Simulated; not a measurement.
# S7RbP2In, r2SCAN: a self-consistent calculation at fixed positions

Program: an electronic-structure code (development build), plane waves with its own PAW datasets. The cell is a known structure type with other elements put in, at an estimated volume, with no exact symmetry. It was generated, and needn't be a real material.

## Input

Lengths are in Å, energies in eV and positions fractional. Keys for the starting density, mixing and convergence are left out.

```yaml
crystal:
  lattice:
    - [4.60615244, 5.22679866, -0.075142]
    - [4.53486665, -5.16422232, -0.05518634]
    - [1.11420025, 0.01948045, -6.34332335]
  atoms:
    - { symbol: S, position: [0.707976, 0.630292, 0.306087] }
    - { symbol: S, position: [0.371391, 0.286645, 0.714979] }
    - { symbol: S, position: [0.887237, 0.523432, 0.80086] }
    - { symbol: S, position: [0.482525, 0.099685, 0.182746] }
    - { symbol: Rb, position: [0.923194, 0.087316, 0.494954] }
    - { symbol: P, position: [0.953692, 0.637369, 0.088884] }
    - { symbol: P, position: [0.357526, 0.047087, 0.921247] }
    - { symbol: In, position: [0.502015, 0.502181, 0.99167] }
    - { symbol: S, position: [0.023979, 0.966458, 0.987711] }
    - { symbol: S, position: [0.168594, 0.520336, 0.249887] }
    - { symbol: S, position: [0.479869, 0.826106, 0.740563] }
kpoints:
  mp_grid: { grid: [3, 3, 3], shift: [0.5, 0.0, 0.0] }
magnetization:
  spin_polarized: false
scf:
  occupations: { method: cold, width: 0.0231 }
  lower_state_search: "off"
hamiltonian:
  pseudopotentials: { kind: paw }
  xc: r2scan
basis:
  ecutwfc: 500
```

## Result

- Free energy: -16755.1501 eV per cell, -1523.1955 eV per atom (its zero depends on the PAW datasets)
- Energy extrapolated to zero smearing: -16755.1501 eV per cell
- Valence electrons: 74
- k-points at the start of the run: 14
- Spin: not polarised

Electrons near each atom are the smooth valence density's integral over a sphere (radii in Å: S 1.32, Rb 1.40, P 1.39, In 1.40). The spheres may overlap, only waves up to 11 Å⁻¹ are summed, and the values aren't ionic charges.

| Atom | Electrons |
|---|---|
| S 1 | 5.37 |
| S 2 | 5.51 |
| S 3 | 5.25 |
| S 4 | 5.37 |
| Rb 5 | 7.45 |
| P 6 | 5.05 |
| P 7 | 5.23 |
| In 8 | 11.23 |
| S 9 | 5.30 |
| S 10 | 5.33 |
| S 11 | 5.27 |

Long-wave Fourier components of the smooth valence density, as its integral over the cell times exp(-iG·r), in electrons:

| h k l | d, Å | Re | Im |
|---|---|---|---|
| 1 0 0 | 6.838 | -7.03 | -0.22 |
| 0 1 0 | 6.752 | -7.07 | 0.94 |
| 0 0 1 | 6.327 | 16.0 | 0.93 |
| 1 -1 0 | 5.195 | 11.6 | -5.65 |
| 1 0 1 | 5.020 | -7.71 | -9.17 |
| 0 1 1 | 4.972 | -6.78 | 7.32 |
| 1 1 0 | 4.490 | 0.23 | -0.75 |
| 1 0 -1 | 4.341 | -11.8 | -0.63 |
| 0 1 -1 | 4.328 | -10.9 | 1.19 |
| 1 1 1 | 4.035 | 8.32 | 1.67 |
| 1 -1 1 | 4.022 | 5.14 | -10.2 |
| 1 -1 -1 | 4.008 | 3.79 | -12.3 |
| 2 0 0 | 3.419 | 17.3 | 9.37 |
| 1 1 -1 | 3.376 | -1.99 | 0.25 |

This state isn't known to be the ground state.
